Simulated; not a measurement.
# PrRu3Si2, r2SCAN +U: a self-consistent calculation at fixed positions

Program: an electronic-structure code (development build), plane waves with its own PAW datasets. The cell is a known structure type with other elements put in, at an estimated volume. It was generated, and needn't be a real material.

## Input

Lengths are in Å, energies in eV and positions fractional. Keys for the starting density, mixing and convergence are left out.

```yaml
crystal:
  lattice:
    - [2.96566323, 5.13667927, 0.0]
    - [-2.96566323, 5.13667927, 0.0]
    - [0.0, 0.0, 3.37200233]
  atoms:
    - { symbol: Pr, position: [0.0, 0.0, 0.0], spin: 2.0 }
    - { symbol: Ru, position: [0.5, 0.5, 0.5], spin: 2.0 }
    - { symbol: Ru, position: [0.5, 0.0, 0.5], spin: 2.0 }
    - { symbol: Ru, position: [0.0, 0.5, 0.5], spin: 2.0 }
    - { symbol: Si, position: [0.33333, 0.33334, 0.0] }
    - { symbol: Si, position: [0.66667, 0.66666, 0.0] }
kpoints:
  mp_grid: { grid: [4, 4, 5], shift: [0.0, 0.0, 0.5] }
magnetization:
  spin_polarized: true
scf:
  occupations: { method: fermi_dirac }
hamiltonian:
  pseudopotentials: { kind: paw }
  xc: r2scan
  hubbard:
    projectors: all-electron-ortho-atomic
    sites: [{ species: Ru, l: d, u_eff: 0.7 }]
basis:
  ecutwfc: 500
```

## Result

- Free energy: -25901.0651 eV per cell, -4316.8442 eV per atom (its zero depends on the PAW datasets)
- Energy extrapolated to zero smearing: -25901.0137 eV per cell
- Valence electrons: 69
- k-points at the start of the run: 12
- Spin: collinear
- Total spin moment of the cell: about 1.9 μB

Electrons near each atom are the smooth valence density's integral over a sphere (radii in Å: Pr 1.40, Ru 1.40, Si 1.40). The spheres may overlap, only waves up to 11 Å⁻¹ are summed, and the values aren't ionic charges. The spin moments are the program's own, from other spheres that don't overlap.

| Atom | Electrons | Spin moment, μB |
|---|---|---|
| Pr 1 | 10.35 | 2.18 |
| Ru 2 | 15.39 | -0.12 |
| Ru 3 | 15.39 | -0.12 |
| Ru 4 | 15.39 | -0.12 |
| Si 5 | 4.05 | 0.00 |
| Si 6 | 4.05 | 0.00 |

Long-wave Fourier components of the smooth valence density, as the integral over the cell of the density times exp(-iG·r), in electrons:

| h k l | d, Å | Re | Im |
|---|---|---|---|
| 0 1 0 | 5.137 | -6.58 | 0.00 |
| 1 0 0 | 5.137 | -6.58 | 0.00 |
| 1 1 0 | 5.137 | -6.58 | 0.00 |
| 0 0 1 | 3.372 | -22.7 | 0.00 |
| 1 2 0 | 2.966 | -2.26 | 0.00 |
| 1 -1 0 | 2.966 | -2.26 | 0.00 |
| 2 1 0 | 2.966 | -2.26 | 0.00 |
| 0 1 1 | 2.819 | 13.4 | 0.00 |
| 0 1 -1 | 2.819 | 13.4 | 0.00 |
| 1 0 1 | 2.819 | 13.4 | 0.00 |
| 1 0 -1 | 2.819 | 13.4 | 0.00 |
| 1 1 1 | 2.819 | 13.4 | 0.00 |
| 1 1 -1 | 2.819 | 13.4 | 0.00 |
| 0 2 0 | 2.568 | 28.3 | 0.00 |

This state isn't known to be the ground state. An open f shell has many self-consistent states, and a run often ends in a higher one.
